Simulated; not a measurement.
# SeH2, BLYP: a self-consistent calculation at fixed positions

Program: an electronic-structure code (development build), plane waves with its own PAW datasets. The system is an isolated atom, molecule or cluster in a periodic box.

## Input

Lengths are in Å, energies in eV and positions fractional. Keys for the starting density, mixing and convergence are left out.

```yaml
crystal:
  lattice:
    - [9.582566, 0.0, 0.0]
    - [0.0, 10.996646, 0.0]
    - [0.0, 0.0, 9.637637]
  atoms:
    - { symbol: Se, position: [0.456935863, 0.508785546, 0.545675153] }
    - { symbol: H, position: [0.543064137, 0.601822418, 0.460632324] }
    - { symbol: H, position: [0.477535135, 0.398177582, 0.454324847] }
kpoints:
  mp_grid: { grid: [1, 1, 1], shift: [0.0, 0.0, 0.0] }
magnetization:
  spin_polarized: false
scf:
  occupations: { method: fixed }
  lower_state_search: "off"
hamiltonian:
  pseudopotentials: { kind: paw }
  xc: blyp
basis:
  ecutwfc: 420
```

## Result

- Free energy: -5511.8701 eV per cell, -1837.2900 eV per atom (its zero depends on the PAW datasets)
- Valence electrons: 18
- k-points at the start of the run: 1
- Spin: not polarised

Electrons near each atom are the smooth valence density's integral over a sphere (radii in Å: Se 1.40, H 0.66). The spheres may overlap, only waves up to 11 Å⁻¹ are summed, and the values aren't ionic charges.

| Atom | Electrons |
|---|---|
| Se 1 | 15.13 |
| H 2 | 0.65 |
| H 3 | 0.67 |

Long-wave Fourier components of the smooth valence density, as its integral over the cell times exp(-iG·r), in electrons:

| h k l | d, Å | Re | Im |
|---|---|---|---|
| 0 1 0 | 10.997 | -17.0 | 0.86 |
| 0 0 1 | 9.638 | -16.5 | 3.87 |
| 1 0 0 | 9.583 | -16.5 | -3.98 |
| 0 1 1 | 7.248 | 15.4 | -4.63 |
| 0 1 -1 | 7.248 | 15.8 | 3.03 |
| 1 1 0 | 7.224 | 15.7 | 3.10 |
| 1 -1 0 | 7.224 | 15.6 | 4.63 |
| 1 0 1 | 6.795 | 16.2 | 0.10 |
| 1 0 -1 | 6.795 | 14.1 | 7.24 |
| 1 1 1 | 5.781 | -15.2 | 0.79 |
| 1 1 -1 | 5.781 | -13.6 | -6.51 |
| 1 -1 1 | 5.781 | -15.6 | -0.85 |
| 1 -1 -1 | 5.781 | -13.1 | -7.71 |
| 0 2 0 | 5.498 | 14.6 | -1.56 |

This state isn't known to be the ground state.
